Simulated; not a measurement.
# Cd2Ge2Li4S8, r2SCAN: a self-consistent calculation at fixed positions

Program: an electronic-structure code (development build), plane waves with its own PAW datasets. The cell is disordered. It was generated, and needn't be a real material.

## Input

Lengths are in Å, energies in eV and positions fractional. Keys for the starting density, mixing and convergence are left out.

```yaml
crystal:
  lattice:
    - [5.716614, -0.463668, 1.42752]
    - [0.732325, 7.840668, 1.095864]
    - [-0.807799, 0.351748, 7.767601]
  atoms:
    - { symbol: Cd, position: [0.834366, 0.415804, 0.496693] }
    - { symbol: Cd, position: [0.814709, 0.553106, 0.088759] }
    - { symbol: Ge, position: [0.324899, 0.513725, 0.965362] }
    - { symbol: Ge, position: [0.226846, 0.677997, 0.422199] }
    - { symbol: Li, position: [0.968469, 0.920073, 0.087031] }
    - { symbol: Li, position: [0.395685, 0.008456, 0.211609] }
    - { symbol: Li, position: [0.341144, 0.32676, 0.672762] }
    - { symbol: Li, position: [0.205481, 0.830717, 0.743947] }
    - { symbol: S, position: [0.573741, 0.858703, 0.92758] }
    - { symbol: S, position: [0.774926, 0.192446, 0.248382] }
    - { symbol: S, position: [0.800591, 0.674314, 0.71424] }
    - { symbol: S, position: [0.834823, 0.121973, 0.781887] }
    - { symbol: S, position: [0.378204, 0.368248, 0.304197] }
    - { symbol: S, position: [0.686127, 0.771604, 0.393524] }
    - { symbol: S, position: [0.12506, 0.113902, 0.492437] }
    - { symbol: S, position: [0.568208, 0.036717, 0.557621] }
kpoints:
  mp_grid: { grid: [3, 3, 3], shift: [0.0, 0.5, 0.5] }
magnetization:
  spin_polarized: false
scf:
  occupations: { method: fermi_dirac }
  lower_state_search: "off"
hamiltonian:
  pseudopotentials: { kind: paw }
  xc: r2scan
basis:
  ecutwfc: 500
```

## Result

- Free energy: -33206.5901 eV per cell, -2075.4119 eV per atom (its zero depends on the PAW datasets)
- Energy extrapolated to zero smearing: -33206.4495 eV per cell
- Valence electrons: 128
- k-points at the start of the run: 14
- Spin: not polarised

Electrons near each atom are the smooth valence density's integral over a sphere (radii in Å: Cd 1.40, Ge 1.40, Li 1.40, S 1.32). The spheres may overlap, only waves up to 11 Å⁻¹ are summed, and the values aren't ionic charges.

| Atom | Electrons |
|---|---|
| Cd 1 | 18.52 |
| Cd 2 | 18.55 |
| Ge 3 | 12.45 |
| Ge 4 | 12.44 |
| Li 5 | 2.36 |
| Li 6 | 2.42 |
| Li 7 | 2.36 |
| Li 8 | 2.42 |
| S 9 | 5.08 |
| S 10 | 5.07 |
| S 11 | 5.05 |
| S 12 | 5.05 |
| S 13 | 5.07 |
| S 14 | 5.07 |
| S 15 | 5.05 |
| S 16 | 5.01 |

Long-wave Fourier components of the smooth valence density, as the integral over the cell of the density times exp(-iG·r), in electrons:

| h k l | d, Å | Re | Im |
|---|---|---|---|
| 0 1 0 | 7.830 | -34.4 | 7.52 |
| 0 0 1 | 7.635 | -11.5 | -11.8 |
| 0 1 1 | 5.991 | -6.06 | 21.2 |
| 1 0 0 | 5.854 | 6.02 | 18.4 |
| 0 1 -1 | 5.060 | -7.73 | -0.60 |
| 1 0 1 | 4.970 | -5.45 | -1.22 |
| 1 1 0 | 4.739 | -1.71 | -9.82 |
| 1 -1 0 | 4.639 | -16.1 | -4.35 |
| 1 1 1 | 4.462 | -10.2 | 10.4 |
| 1 0 -1 | 4.377 | -10.4 | 2.56 |
| 1 -1 1 | 3.973 | 11.7 | 8.83 |
| 1 -1 -1 | 3.957 | 29.3 | -1.44 |
| 0 2 0 | 3.915 | 19.1 | -7.78 |
| 0 0 2 | 3.817 | 30.1 | 2.18 |

This state isn't known to be the ground state.
